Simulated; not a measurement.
# Tb2Sb2, r2SCAN: a self-consistent calculation at fixed positions

Program: an electronic-structure code (development build), plane waves with its own PAW datasets. The cell matches entry 1537716 of the Crystallography Open Database, at 1.033 times its volume per atom.

## Input

Lengths are in Å, energies in eV and positions fractional. Keys for the starting density, mixing and convergence are left out.

```yaml
crystal:
  lattice:
    - [3.11844528, 3.11844528, 6.23689055]
    - [-3.11844528, 3.11844528, 0.0]
    - [3.11844528, 3.11844528, 0.0]
  atoms:
    - { symbol: Tb, position: [0.0, 0.5, 0.5] }
    - { symbol: Tb, position: [0.5, 0.0, 0.5] }
    - { symbol: Sb, position: [0.0, 0.0, 0.0] }
    - { symbol: Sb, position: [0.5, 0.5, 0.0] }
kpoints:
  mp_grid: { grid: [3, 4, 5], shift: [0.5, 0.0, 0.0] }
magnetization:
  spin_polarized: true
scf:
  occupations: { method: fermi_dirac }
hamiltonian:
  pseudopotentials: { kind: paw }
  xc: r2scan
basis:
  ecutwfc: 500
```

## Result

- Free energy: -32917.6051 eV per cell, -8229.4013 eV per atom (its zero depends on the PAW datasets)
- Energy extrapolated to zero smearing: -32917.5913 eV per cell
- Valence electrons: 68
- k-points at the start of the run: 24
- Spin: collinear
- Total spin moment of the cell: about 11.9 μB

Electrons near each atom are the smooth valence density's integral over a sphere (radii in Å: Tb 1.40, Sb 1.40). The spheres may overlap, only waves up to 11 Å⁻¹ are summed, and the values aren't ionic charges. The spin moments are the program's own, from other spheres that don't overlap.

| Atom | Electrons | Spin moment, μB |
|---|---|---|
| Tb 1 | 16.64 | 5.97 |
| Tb 2 | 16.64 | 5.97 |
| Sb 3 | 13.34 | -0.06 |
| Sb 4 | 13.34 | -0.06 |

Long-wave Fourier components of the smooth valence density, as its integral over the cell times exp(-iG·r), in electrons:

| h k l | d, Å | Re | Im |
|---|---|---|---|
| 2 0 1 | 3.601 | -5.40 | 0.00 |
| 0 0 1 | 3.601 | -5.40 | 0.00 |
| 1 1 0 | 3.601 | -5.40 | 0.00 |
| 1 -1 0 | 3.601 | -5.40 | 0.00 |
| 1 1 1 | 3.118 | 42.0 | 0.00 |
| 1 -1 1 | 3.118 | 42.0 | 0.00 |
| 2 0 0 | 3.118 | 42.0 | 0.00 |
| 0 2 0 | 2.205 | 30.3 | 0.00 |
| 2 0 2 | 2.205 | 30.3 | 0.00 |
| 3 1 1 | 2.205 | 30.3 | 0.00 |
| 3 -1 1 | 2.205 | 30.3 | 0.00 |
| 1 1 -1 | 2.205 | 30.3 | 0.00 |
| 1 -1 -1 | 2.205 | 30.3 | 0.00 |
| 3 1 2 | 1.881 | -3.37 | 0.00 |

This state isn't known to be the ground state. An open f shell has many self-consistent states, and a run often ends in a higher one.
